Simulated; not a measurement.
# O7SrAl2B2, a composed functional: a self-consistent calculation at fixed positions

Program: an electronic-structure code (development build), plane waves with its own PAW datasets. The cell is strained, with displaced atoms. It was generated, and needn't be a real material.

## Input

Lengths are in Å, energies in eV and positions fractional. Keys for the starting density, mixing and convergence are left out.

```yaml
crystal:
  lattice:
    - [2.47881, 4.430197, 0.000123]
    - [-2.306428, 4.330671, -0.046725]
    - [0.018762, -2.964061, 7.715808]
  atoms:
    - { symbol: O, position: [0.518713, 0.450645, 0.503754] }
    - { symbol: O, position: [0.326728, 0.947992, 0.788472] }
    - { symbol: O, position: [0.505362, 0.324355, 0.780227] }
    - { symbol: O, position: [0.944188, 0.497875, 0.794146] }
    - { symbol: O, position: [0.494491, 0.018637, 0.211248] }
    - { symbol: O, position: [0.044187, 0.669123, 0.2075] }
    - { symbol: O, position: [0.677494, 0.480449, 0.207177] }
    - { symbol: Sr, position: [0.020138, 0.978542, 0.991479] }
    - { symbol: Al, position: [0.573754, 0.565632, 0.705994] }
    - { symbol: Al, position: [0.420577, 0.434965, 0.293425] }
    - { symbol: B, position: [0.747641, 0.712013, 0.199434] }
    - { symbol: B, position: [0.255441, 0.272789, 0.782244] }
kpoints:
  mp_grid: { grid: [4, 5, 3], shift: [0.0, 0.5, 0.0] }
magnetization:
  spin_polarized: false
scf:
  occupations: { method: fermi_dirac }
  lower_state_search: "off"
hamiltonian:
  pseudopotentials: { kind: paw }
  xc: { exchange: r2scan, correlation: pbe }
total_charge: -2
basis:
  ecutwfc: 500
```

## Result

- Free energy: -8928.3941 eV per cell, -744.0328 eV per atom (its zero depends on the PAW datasets)
- Energy extrapolated to zero smearing: -8928.3210 eV per cell
- Valence electrons: 66
- k-points at the start of the run: 31
- Spin: not polarised

Electrons near each atom are the smooth valence density's integral over a sphere (radii in Å: O 0.95, Sr 1.40, Al 1.40, B 1.15). The spheres may overlap, only waves up to 11 Å⁻¹ are summed, and the values aren't ionic charges.

| Atom | Electrons |
|---|---|
| O 1 | 6.05 |
| O 2 | 6.04 |
| O 3 | 6.00 |
| O 4 | 6.08 |
| O 5 | 6.06 |
| O 6 | 6.06 |
| O 7 | 6.01 |
| Sr 8 | 8.15 |
| Al 9 | 6.15 |
| Al 10 | 5.02 |
| B 11 | 5.44 |
| B 12 | 4.96 |

Long-wave Fourier components of the smooth valence density, as its integral over the cell times exp(-iG·r), in electrons:

| h k l | d, Å | Re | Im |
|---|---|---|---|
| 0 0 1 | 7.699 | 11.2 | 0.76 |
| 1 1 -1 | 4.310 | -6.57 | -2.58 |
| 1 0 0 | 4.208 | -6.51 | 0.25 |
| 1 1 0 | 4.078 | 2.66 | -0.48 |
| 0 1 0 | 4.046 | -6.72 | -0.56 |
| 1 0 -1 | 3.989 | 3.09 | -0.66 |
| 0 1 -1 | 3.914 | 1.28 | 2.86 |
| 0 0 2 | 3.849 | -20.0 | -0.61 |
| 1 1 -2 | 3.508 | 16.1 | 1.65 |
| 1 0 1 | 3.454 | 17.2 | -0.96 |
| 0 1 1 | 3.322 | 16.3 | 2.91 |
| 1 1 1 | 3.159 | 1.06 | -0.76 |
| 1 0 -2 | 3.117 | 1.45 | -1.32 |
| 0 1 -2 | 3.113 | 1.52 | -1.62 |

This state isn't known to be the ground state.
